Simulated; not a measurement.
# TmSe, a composed functional: a self-consistent calculation at fixed positions

Program: an electronic-structure code (development build), plane waves with its own PAW datasets. The cell matches entry 1538049 of the Crystallography Open Database, at 0.971 times its volume per atom.

## Input

Lengths are in Å, energies in eV and positions fractional. Keys for the starting density, mixing and convergence are left out.

```yaml
crystal:
  lattice:
    - [0.0, 2.82549, 2.82549]
    - [2.82549, 0.0, 2.82549]
    - [2.82549, 2.82549, 0.0]
  atoms:
    - { symbol: Tm, position: [0.5, 0.5, 0.5], spin: 2.0 }
    - { symbol: Se, position: [0.0, 0.0, 0.0], spin: 0.0 }
kpoints:
  mp_grid: { grid: [6, 6, 6], shift: [0, 0, 0] }
magnetization:
  spin_polarized: true
scf:
  occupations: { method: gaussian, width: 0.036 }
hamiltonian:
  pseudopotentials: { kind: paw }
  xc:
    exchange: pbe
    correlation: pbe
    exx: { coeff: 0.255, omega: 0.124 }
basis:
  ecutwfc: 420
```

## Result

- Free energy: -18385.1714 eV per cell, -9192.5857 eV per atom (its zero depends on the PAW datasets)
- Energy extrapolated to zero smearing: -18385.1713 eV per cell
- Valence electrons: 39
- k-points at the start of the run: 16
- Spin: collinear
- Total spin moment of the cell: about 1.0 μB

Electrons near each atom are the smooth valence density's integral over a sphere (radii in Å: Tm 1.40, Se 1.40). The spheres may overlap, only waves up to 11 Å⁻¹ are summed, and the values aren't ionic charges. The spin moments are the program's own, from other spheres that don't overlap.

| Atom | Electrons | Spin moment, μB |
|---|---|---|
| Tm 1 | 20.96 | 1.05 |
| Se 2 | 15.27 | 0.00 |

Long-wave Fourier components of the smooth valence density, as its integral over the cell times exp(-iG·r), in electrons:

| h k l | d, Å | Re | Im |
|---|---|---|---|
| 0 0 1 | 3.263 | -5.08 | 0.00 |
| 0 1 0 | 3.263 | -5.08 | 0.00 |
| 1 0 0 | 3.263 | -5.08 | 0.00 |
| 1 1 1 | 3.263 | -5.08 | 0.00 |
| 0 1 1 | 2.825 | 25.9 | 0.00 |
| 1 0 1 | 2.825 | 25.9 | 0.00 |
| 1 1 0 | 2.825 | 25.9 | 0.00 |
| 0 1 -1 | 1.998 | 19.5 | 0.00 |
| 1 0 -1 | 1.998 | 19.5 | 0.00 |
| 1 1 2 | 1.998 | 19.5 | 0.00 |
| 1 -1 0 | 1.998 | 19.5 | 0.00 |
| 1 2 1 | 1.998 | 19.5 | 0.00 |
| 2 1 1 | 1.998 | 19.5 | 0.00 |
| 0 1 2 | 1.704 | -3.38 | 0.00 |

This state isn't known to be the ground state. An open f shell has many self-consistent states, and a run often ends in a higher one.
